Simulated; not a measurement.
# HfLi2F5, PBE0: a self-consistent calculation at fixed positions

Program: an electronic-structure code (development build), plane waves with its own PAW datasets. The cell is a crystal's, with a point defect. It was generated, and needn't be a real material.

## Input

Lengths are in Å, energies in eV and positions fractional. Keys for the starting density, mixing and convergence are left out.

```yaml
crystal:
  lattice:
    - [2.471084, 4.393734, 0.005629]
    - [-2.538712, 4.432779, 0.109937]
    - [-0.097391, 0.062298, 4.570764]
  atoms:
    - { symbol: Hf, position: [0.98894, 0.030891, 0.962086] }
    - { symbol: Li, position: [0.260075, 0.367167, 0.462724] }
    - { symbol: Li, position: [0.653235, 0.675658, 0.567293] }
    - { symbol: F, position: [0.692136, 0.985896, 0.282447] }
    - { symbol: F, position: [0.357169, 0.730231, 0.268831] }
    - { symbol: F, position: [0.670488, 0.36587, 0.755049] }
    - { symbol: F, position: [0.337417, 0.985525, 0.76578] }
    - { symbol: F, position: [0.014265, 0.70258, 0.756261] }
kpoints:
  mp_grid: { grid: [3, 3, 2], shift: [0, 0, 0] }
magnetization:
  spin_polarized: false
scf:
  occupations: { method: fermi_dirac }
hamiltonian:
  pseudopotentials: { kind: paw }
  xc: pbe0
total_charge: 1
basis:
  ecutwfc: 420
```

## Result

The hybrid ran on the mesh above. Its free energy and density were then corrected to a 4×4×4 mesh, by adding the change that a PBE run showed between the two meshes.

- Free energy: -20187.7922 eV per cell, -2523.4740 eV per atom (its zero depends on the PAW datasets)
- Valence electrons: 66
- k-points at the start of the run: 10
- Spin: not polarised

Electrons near each atom are the smooth valence density's integral over a sphere (radii in Å: Hf 1.40, Li 1.40, F 0.96). The spheres may overlap, only waves up to 11 Å⁻¹ are summed, and the values aren't ionic charges.

| Atom | Electrons |
|---|---|
| Hf 1 | 24.46 |
| Li 2 | 2.51 |
| Li 3 | 4.12 |
| F 4 | 6.72 |
| F 5 | 6.73 |
| F 6 | 6.85 |
| F 7 | 6.83 |
| F 8 | 6.79 |

Long-wave Fourier components of the smooth valence density, as its integral over the cell times exp(-iG·r), in electrons:

| h k l | d, Å | Re | Im |
|---|---|---|---|
| 0 0 1 | 4.567 | 15.2 | 11.9 |
| 1 1 0 | 4.412 | 22.8 | -1.33 |
| 0 1 0 | 4.382 | 23.7 | 5.41 |
| 1 0 0 | 4.327 | 12.6 | 1.63 |
| 0 1 1 | 3.243 | 22.9 | -4.89 |
| 1 1 1 | 3.215 | 23.8 | 0.58 |
| 1 0 -1 | 3.178 | 19.3 | -8.73 |
| 1 1 -1 | 3.132 | 14.4 | -6.43 |
| 1 0 1 | 3.105 | 18.6 | 10.0 |
| 0 1 -1 | 3.086 | 13.7 | -3.44 |
| 1 2 0 | 2.552 | 7.37 | -6.03 |
| 2 1 0 | 2.520 | 5.66 | 9.09 |
| 1 -1 0 | 2.503 | 6.43 | 0.24 |
| 0 0 2 | 2.283 | -7.22 | 10.4 |

This state isn't known to be the ground state.
